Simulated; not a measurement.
# TaH6, r2SCAN: a self-consistent calculation at fixed positions

Program: an electronic-structure code (development build), plane waves with its own PAW datasets. The system is an isolated atom, molecule or cluster in a periodic box.

## Input

Lengths are in Å, energies in eV and positions fractional. Keys for the starting density, mixing and convergence are left out.

```yaml
crystal:
  lattice:
    - [12.213215, 0.0, 0.0]
    - [0.0, 12.213215, 0.0]
    - [0.0, 0.0, 12.213215]
  atoms:
    - { symbol: Ta, position: [0.5, 0.5, 0.5], spin: 1.0 }
    - { symbol: H, position: [0.66944202, 0.5, 0.5] }
    - { symbol: H, position: [0.5, 0.66944202, 0.5] }
    - { symbol: H, position: [0.33055798, 0.5, 0.5] }
    - { symbol: H, position: [0.5, 0.33055798, 0.5] }
    - { symbol: H, position: [0.5, 0.5, 0.66944202] }
    - { symbol: H, position: [0.5, 0.5, 0.33055798] }
kpoints:
  mp_grid: { grid: [1, 1, 1], shift: [0.0, 0.0, 0.0] }
magnetization:
  spin_polarized: true
scf:
  occupations: { method: fermi_dirac, width: 0.0803 }
hamiltonian:
  pseudopotentials: { kind: paw }
  xc: r2scan
basis:
  ecutwfc: 500
```

## Result

- Free energy: -10030.3347 eV per cell, -1432.9050 eV per atom (its zero depends on the PAW datasets)
- Energy extrapolated to zero smearing: -10030.2580 eV per cell
- Valence electrons: 19
- k-points at the start of the run: 1
- Spin: collinear
- Total spin moment of the cell: about 1.0 μB

Electrons near each atom are the smooth valence density's integral over a sphere (radii in Å: Ta 1.40, H 0.66). The spheres may overlap, only waves up to 11 Å⁻¹ are summed, and the values aren't ionic charges. The spin moments are the program's own, from other spheres that don't overlap.

| Atom | Electrons | Spin moment, μB |
|---|---|---|
| Ta 1 | 10.43 | -0.06 |
| H 2 | 0.58 | 0.13 |
| H 3 | 0.58 | 0.13 |
| H 4 | 0.58 | 0.13 |
| H 5 | 0.58 | 0.13 |
| H 6 | 0.58 | 0.13 |
| H 7 | 0.58 | 0.13 |

Long-wave Fourier components of the smooth valence density, as its integral over the cell times exp(-iG·r), in electrons:

| h k l | d, Å | Re | Im |
|---|---|---|---|
| 0 0 1 | 12.213 | -17.1 | 0.00 |
| 0 1 0 | 12.213 | -17.1 | 0.00 |
| 1 0 0 | 12.213 | -17.1 | 0.00 |
| 0 1 1 | 8.636 | 15.3 | 0.00 |
| 0 1 -1 | 8.636 | 15.3 | 0.00 |
| 1 0 1 | 8.636 | 15.3 | 0.00 |
| 1 0 -1 | 8.636 | 15.3 | 0.00 |
| 1 1 0 | 8.636 | 15.3 | 0.00 |
| 1 -1 0 | 8.636 | 15.3 | 0.00 |
| 1 1 1 | 7.051 | -13.6 | 0.00 |
| 1 1 -1 | 7.051 | -13.6 | 0.00 |
| 1 -1 1 | 7.051 | -13.6 | 0.00 |
| 1 -1 -1 | 7.051 | -13.6 | 0.00 |
| 0 0 2 | 6.107 | 13.1 | 0.00 |

This state isn't known to be the ground state.
